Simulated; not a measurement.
# YIr, a composed functional +U: a self-consistent calculation at fixed positions

Program: an electronic-structure code (development build), plane waves with its own PAW datasets. The cell is a known structure type with other elements put in, at an estimated volume. It was generated, and needn't be a real material.

## Input

Lengths are in Å, energies in eV and positions fractional. Keys for the starting density, mixing and convergence are left out.

```yaml
crystal:
  lattice:
    - [3.40415747, 0.0, 0.0]
    - [0.0, 3.40415747, 0.0]
    - [0.0, 0.0, 3.40415747]
  atoms:
    - { symbol: "Y", position: [0.0, 0.0, 0.0] }
    - { symbol: Ir, position: [0.5, 0.5, 0.5] }
kpoints:
  mp_grid: { grid: [5, 5, 5], shift: [0.5, 0.5, 0.5] }
magnetization:
  spin_polarized: false
scf:
  occupations: { method: fermi_dirac }
  lower_state_search: "off"
hamiltonian:
  pseudopotentials: { kind: paw }
  xc: { exchange: r2scan, correlation: pbe }
  hubbard:
    projectors: all-electron-ortho-atomic
    sites: [{ species: Ir, l: d, u_eff: 3.31 }]
basis:
  ecutwfc: 500
```

## Result

- Free energy: -15804.9960 eV per cell, -7902.4980 eV per atom (its zero depends on the PAW datasets)
- Energy extrapolated to zero smearing: -15804.9544 eV per cell
- Valence electrons: 28
- k-points at the start of the run: 10
- Spin: not polarised

Electrons near each atom are the smooth valence density's integral over a sphere (radii in Å: Y 1.40, Ir 1.40). The spheres may overlap, only waves up to 11 Å⁻¹ are summed, and the values aren't ionic charges.

| Atom | Electrons |
|---|---|
| Y 1 | 9.00 |
| Ir 2 | 16.07 |

Eigenvalues of the Hubbard occupation matrices (for one spin):

- Ir 2 5d: 0.72 0.72 0.90 0.90 0.90

Long-wave Fourier components of the smooth valence density, as its integral over the cell times exp(-iG·r), in electrons:

| h k l | d, Å | Re | Im |
|---|---|---|---|
| 0 0 1 | 3.404 | -5.28 | 0.00 |
| 0 1 0 | 3.404 | -5.28 | 0.00 |
| 1 0 0 | 3.404 | -5.28 | 0.00 |
| 0 1 1 | 2.407 | 11.6 | 0.00 |
| 0 1 -1 | 2.407 | 11.6 | 0.00 |
| 1 0 1 | 2.407 | 11.6 | 0.00 |
| 1 0 -1 | 2.407 | 11.6 | 0.00 |
| 1 1 0 | 2.407 | 11.6 | 0.00 |
| 1 -1 0 | 2.407 | 11.6 | 0.00 |
| 1 1 1 | 1.965 | -2.68 | 0.00 |
| 1 1 -1 | 1.965 | -2.68 | 0.00 |
| 1 -1 1 | 1.965 | -2.68 | 0.00 |
| 1 -1 -1 | 1.965 | -2.68 | 0.00 |
| 0 0 2 | 1.702 | 5.90 | 0.00 |

This state isn't known to be the ground state.
